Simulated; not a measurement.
# NiTiO2, B3LYP: a self-consistent calculation at fixed positions

Program: an electronic-structure code (development build), plane waves with its own PAW datasets. The cell is a known structure type with other elements put in, at an estimated volume. It was generated, and needn't be a real material.

## Input

Lengths are in Å, energies in eV and positions fractional. Keys for the starting density, mixing and convergence are left out.

```yaml
crystal:
  lattice:
    - [1.42930269, 2.47562161, 0.0]
    - [-1.42930269, 2.47562161, 0.0]
    - [0.0, -1.65041441, 5.98850084]
  atoms:
    - { symbol: Ni, position: [0.0, 0.0, 0.0] }
    - { symbol: Ti, position: [0.5, 0.5, 0.5] }
    - { symbol: O, position: [0.11215, 0.11215, 0.33645] }
    - { symbol: O, position: [0.88785, 0.88785, 0.66355] }
kpoints:
  mp_grid: { grid: [5, 5, 2], shift: [0, 0, 0] }
magnetization:
  spin_polarized: false
scf:
  occupations: { method: cold, width: 0.0386 }
hamiltonian:
  pseudopotentials: { kind: paw }
  xc: b3lyp
basis:
  ecutwfc: 420
```

## Result

The hybrid ran on the mesh above. Its free energy and density were then corrected to a 7×7×3 mesh, by adding the change that a BLYP run showed between the two meshes.

- Free energy: -9492.2579 eV per cell, -2373.0645 eV per atom (its zero depends on the PAW datasets)
- Valence electrons: 42
- k-points at the start of the run: 18
- Spin: not polarised

Electrons near each atom are the smooth valence density's integral over a sphere (radii in Å: Ni 1.38, Ti 1.40, O 0.95). The spheres may overlap, only waves up to 11 Å⁻¹ are summed, and the values aren't ionic charges.

| Atom | Electrons |
|---|---|
| Ni 1 | 17.42 |
| Ti 2 | 12.53 |
| O 3 | 5.91 |
| O 4 | 5.91 |

Long-wave Fourier components of the smooth valence density, as its integral over the cell times exp(-iG·r), in electrons:

| h k l | d, Å | Re | Im |
|---|---|---|---|
| 0 0 1 | 5.989 | 0.68 | 0.00 |
| 0 0 2 | 2.994 | 16.8 | 0.00 |
| 1 0 0 | 2.452 | 12.0 | 0.00 |
| 1 1 -1 | 2.452 | 12.0 | 0.00 |
| 0 1 0 | 2.452 | 12.0 | 0.00 |
| 1 0 -1 | 2.387 | 19.0 | 0.00 |
| 1 1 0 | 2.387 | 19.0 | 0.00 |
| 0 1 -1 | 2.387 | 19.0 | 0.00 |
| 1 0 1 | 2.168 | 10.1 | 0.00 |
| 1 1 -2 | 2.168 | 10.0 | 0.00 |
| 0 1 1 | 2.168 | 10.1 | 0.00 |
| 0 1 -2 | 2.039 | -0.06 | 0.00 |
| 1 0 -2 | 2.039 | -0.06 | 0.00 |
| 1 1 1 | 2.039 | -0.05 | 0.00 |

This state isn't known to be the ground state.
